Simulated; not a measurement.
# Sn4Ba4Zn4, a composed functional: a self-consistent calculation at fixed positions

Program: an electronic-structure code (development build), plane waves with its own PAW datasets. The cell is disordered. It was generated, and needn't be a real material.

## Input

Lengths are in Å, energies in eV and positions fractional. Keys for the starting density, mixing and convergence are left out.

```yaml
crystal:
  lattice:
    - [8.269218, -0.401994, 0.111623]
    - [0.063289, 6.87814, 0.567049]
    - [0.842075, -1.458014, 7.139271]
  atoms:
    - { symbol: Sn, position: [0.59805, 0.910163, 0.860401] }
    - { symbol: Sn, position: [0.916052, 0.746089, 0.533739] }
    - { symbol: Sn, position: [0.506159, 0.505371, 0.931768] }
    - { symbol: Sn, position: [0.394621, 0.65516, 0.597844] }
    - { symbol: Ba, position: [0.353064, 0.153689, 0.624592] }
    - { symbol: Ba, position: [0.176157, 0.419738, 0.256696] }
    - { symbol: Ba, position: [0.889059, 0.277872, 0.807808] }
    - { symbol: Ba, position: [0.111278, 0.8859, 0.023994] }
    - { symbol: Zn, position: [0.680081, 0.580805, 0.244772] }
    - { symbol: Zn, position: [0.794325, 0.263087, 0.378468] }
    - { symbol: Zn, position: [0.546087, 0.211151, 0.16366] }
    - { symbol: Zn, position: [0.439009, 0.843522, 0.240714] }
kpoints:
  mp_grid: { grid: [3, 3, 3], shift: [0.5, 0.5, 0.5] }
magnetization:
  spin_polarized: false
scf:
  occupations: { method: fermi_dirac }
  lower_state_search: "off"
hamiltonian:
  pseudopotentials: { kind: paw }
  xc: { exchange: b88, correlation: lyp }
basis:
  ecutwfc: 420
```

## Result

- Free energy: -61351.0356 eV per cell, -5112.5863 eV per atom (its zero depends on the PAW datasets)
- Energy extrapolated to zero smearing: -61350.8964 eV per cell
- Valence electrons: 144
- k-points at the start of the run: 14
- Spin: not polarised

Electrons near each atom are the smooth valence density's integral over a sphere (radii in Å: Sn 1.40, Ba 1.40, Zn 1.40). The spheres may overlap, only waves up to 11 Å⁻¹ are summed, and the values aren't ionic charges.

| Atom | Electrons |
|---|---|
| Sn 1 | 12.26 |
| Sn 2 | 12.12 |
| Sn 3 | 12.32 |
| Sn 4 | 12.25 |
| Ba 5 | 7.41 |
| Ba 6 | 7.41 |
| Ba 7 | 7.37 |
| Ba 8 | 7.35 |
| Zn 9 | 11.06 |
| Zn 10 | 11.03 |
| Zn 11 | 11.16 |
| Zn 12 | 11.13 |

Long-wave Fourier components of the smooth valence density, as the integral over the cell of the density times exp(-iG·r), in electrons:

| h k l | d, Å | Re | Im |
|---|---|---|---|
| 1 0 0 | 8.199 | -34.0 | 12.5 |
| 0 0 1 | 7.219 | 0.22 | -10.9 |
| 0 1 0 | 6.853 | -8.87 | 9.84 |
| 1 0 1 | 5.819 | -11.8 | 4.23 |
| 1 -1 0 | 5.317 | -5.74 | 2.76 |
| 0 1 -1 | 5.277 | 12.8 | -13.2 |
| 1 1 0 | 5.201 | 10.2 | -9.43 |
| 1 0 -1 | 5.090 | -23.1 | -3.65 |
| 0 1 1 | 4.711 | -2.45 | 1.02 |
| 1 -1 1 | 4.690 | -7.71 | 10.6 |
| 1 1 -1 | 4.221 | 10.0 | -0.80 |
| 1 1 1 | 4.218 | -2.38 | -2.36 |
| 2 0 0 | 4.100 | 18.9 | 8.61 |
| 1 -1 -1 | 3.963 | 17.2 | -9.65 |

This state isn't known to be the ground state.
